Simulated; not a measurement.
# Pt6Yb2, PBE: a self-consistent calculation at fixed positions

Program: an electronic-structure code (development build), plane waves with its own PAW datasets. The cell matches entry 1538195 of the Crystallography Open Database, at 0.981 times its volume per atom.

## Input

Lengths are in Å, energies in eV and positions fractional. Keys for the starting density, mixing and convergence are left out.

```yaml
crystal:
  lattice:
    - [4.01463805, 4.01463805, 0.0]
    - [4.01463805, -4.01463805, 0.0]
    - [0.0, 0.0, 4.01463805]
  atoms:
    - { symbol: Pt, position: [0.25, 0.75, 0.5] }
    - { symbol: Pt, position: [0.75, 0.25, 0.5] }
    - { symbol: Pt, position: [0.25, 0.25, 0.5] }
    - { symbol: Pt, position: [0.75, 0.75, 0.5] }
    - { symbol: Pt, position: [0.0, 0.5, 0.0] }
    - { symbol: Pt, position: [0.5, 0.0, 0.0] }
    - { symbol: Yb, position: [0.0, 0.0, 0.0] }
    - { symbol: Yb, position: [0.5, 0.5, 0.0] }
kpoints:
  mp_grid: { grid: [3, 3, 5], shift: [0.5, 0.5, 0.0] }
magnetization:
  spin_polarized: true
scf:
  occupations: { method: fermi_dirac }
hamiltonian:
  pseudopotentials: { kind: paw }
  xc: pbe
basis:
  ecutwfc: 420
```

## Result

- Free energy: -102733.8630 eV per cell, -12841.7329 eV per atom (its zero depends on the PAW datasets)
- Energy extrapolated to zero smearing: -102733.5732 eV per cell
- Valence electrons: 156
- k-points at the start of the run: 9
- Spin: collinear
- Total spin moment of the cell: about 1.3 μB

Electrons near each atom are the smooth valence density's integral over a sphere (radii in Å: Pt 1.40, Yb 1.40). The spheres may overlap, only waves up to 11 Å⁻¹ are summed, and the values aren't ionic charges. The spin moments are the program's own, from other spheres that don't overlap.

| Atom | Electrons | Spin moment, μB |
|---|---|---|
| Pt 1 | 17.09 | 0.04 |
| Pt 2 | 17.09 | 0.04 |
| Pt 3 | 17.09 | 0.04 |
| Pt 4 | 17.09 | 0.04 |
| Pt 5 | 17.09 | 0.04 |
| Pt 6 | 17.09 | 0.04 |
| Yb 7 | 22.41 | 0.53 |
| Yb 8 | 22.41 | 0.53 |

Long-wave Fourier components of the smooth valence density, as its integral over the cell times exp(-iG·r), in electrons:

| h k l | d, Å | Re | Im |
|---|---|---|---|
| 0 0 1 | 4.015 | 11.1 | 0.00 |
| 1 1 0 | 4.015 | 11.2 | 0.00 |
| 1 -1 0 | 4.015 | 11.2 | 0.00 |
| 0 2 0 | 2.839 | 11.1 | 0.00 |
| 1 1 1 | 2.839 | 11.1 | 0.00 |
| 1 1 -1 | 2.839 | 11.1 | 0.00 |
| 1 -1 1 | 2.839 | 11.1 | 0.00 |
| 1 -1 -1 | 2.839 | 11.1 | 0.00 |
| 2 0 0 | 2.839 | 11.1 | 0.00 |
| 0 2 1 | 2.318 | 75.3 | 0.00 |
| 0 2 -1 | 2.318 | 75.3 | 0.00 |
| 2 0 1 | 2.318 | 75.3 | 0.00 |
| 2 0 -1 | 2.318 | 75.3 | 0.00 |
| 0 0 2 | 2.007 | 62.1 | 0.00 |

This state isn't known to be the ground state.
